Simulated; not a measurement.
# TlS2Cr, a composed functional: a self-consistent calculation at fixed positions

Program: an electronic-structure code (development build), plane waves with its own PAW datasets. The cell is disordered. It was generated, and needn't be a real material.

## Input

Lengths are in Å, energies in eV and positions fractional. Keys for the starting density, mixing and convergence are left out.

```yaml
crystal:
  lattice:
    - [4.206284, -0.371331, -0.244094]
    - [0.01651, 4.355694, 0.457809]
    - [0.793198, 0.490777, 4.442657]
  atoms:
    - { symbol: Tl, position: [0.833135, 0.594015, 0.335599] }
    - { symbol: S, position: [0.436692, 0.613478, 0.889791] }
    - { symbol: Cr, position: [0.251586, 0.148805, 0.606691] }
    - { symbol: S, position: [0.703903, 0.139158, 0.991293] }
kpoints:
  mp_grid: { grid: [4, 4, 4], shift: [0.5, 0.0, 0.0] }
magnetization:
  spin_polarized: false
scf:
  occupations: { method: fermi_dirac }
  lower_state_search: "off"
hamiltonian:
  pseudopotentials: { kind: paw }
  xc: { exchange: r2scan, correlation: pbesol }
basis:
  ecutwfc: 500
```

## Result

- Free energy: -16672.8337 eV per cell, -4168.2084 eV per atom (its zero depends on the PAW datasets)
- Energy extrapolated to zero smearing: -16672.7589 eV per cell
- Valence electrons: 39
- k-points at the start of the run: 32
- Spin: not polarised

Electrons near each atom are the smooth valence density's integral over a sphere (radii in Å: Tl 1.40, S 1.32, Cr 1.40). The spheres may overlap, only waves up to 11 Å⁻¹ are summed, and the values aren't ionic charges.

| Atom | Electrons |
|---|---|
| Tl 1 | 11.31 |
| S 2 | 5.31 |
| Cr 3 | 12.80 |
| S 4 | 5.30 |

Long-wave Fourier components of the smooth valence density, as its integral over the cell times exp(-iG·r), in electrons:

| h k l | d, Å | Re | Im |
|---|---|---|---|
| 0 0 1 | 4.400 | -6.40 | 1.88 |
| 0 1 0 | 4.253 | -1.56 | -4.27 |
| 1 0 0 | 4.177 | -0.26 | -0.97 |
| 0 1 1 | 3.467 | 6.61 | 11.3 |
| 1 0 1 | 3.248 | 7.53 | 1.15 |
| 1 -1 0 | 3.169 | 6.79 | -9.36 |
| 1 0 -1 | 2.850 | -14.9 | 9.89 |
| 1 1 0 | 2.821 | -9.62 | -6.86 |
| 0 1 -1 | 2.766 | -7.78 | -3.63 |
| 1 1 1 | 2.679 | 12.2 | 8.16 |
| 1 -1 -1 | 2.657 | -3.58 | 4.90 |
| 1 -1 1 | 2.493 | -8.96 | 12.8 |
| 0 0 2 | 2.200 | 0.77 | -1.99 |
| 0 1 2 | 2.160 | -5.32 | -11.4 |

This state isn't known to be the ground state.
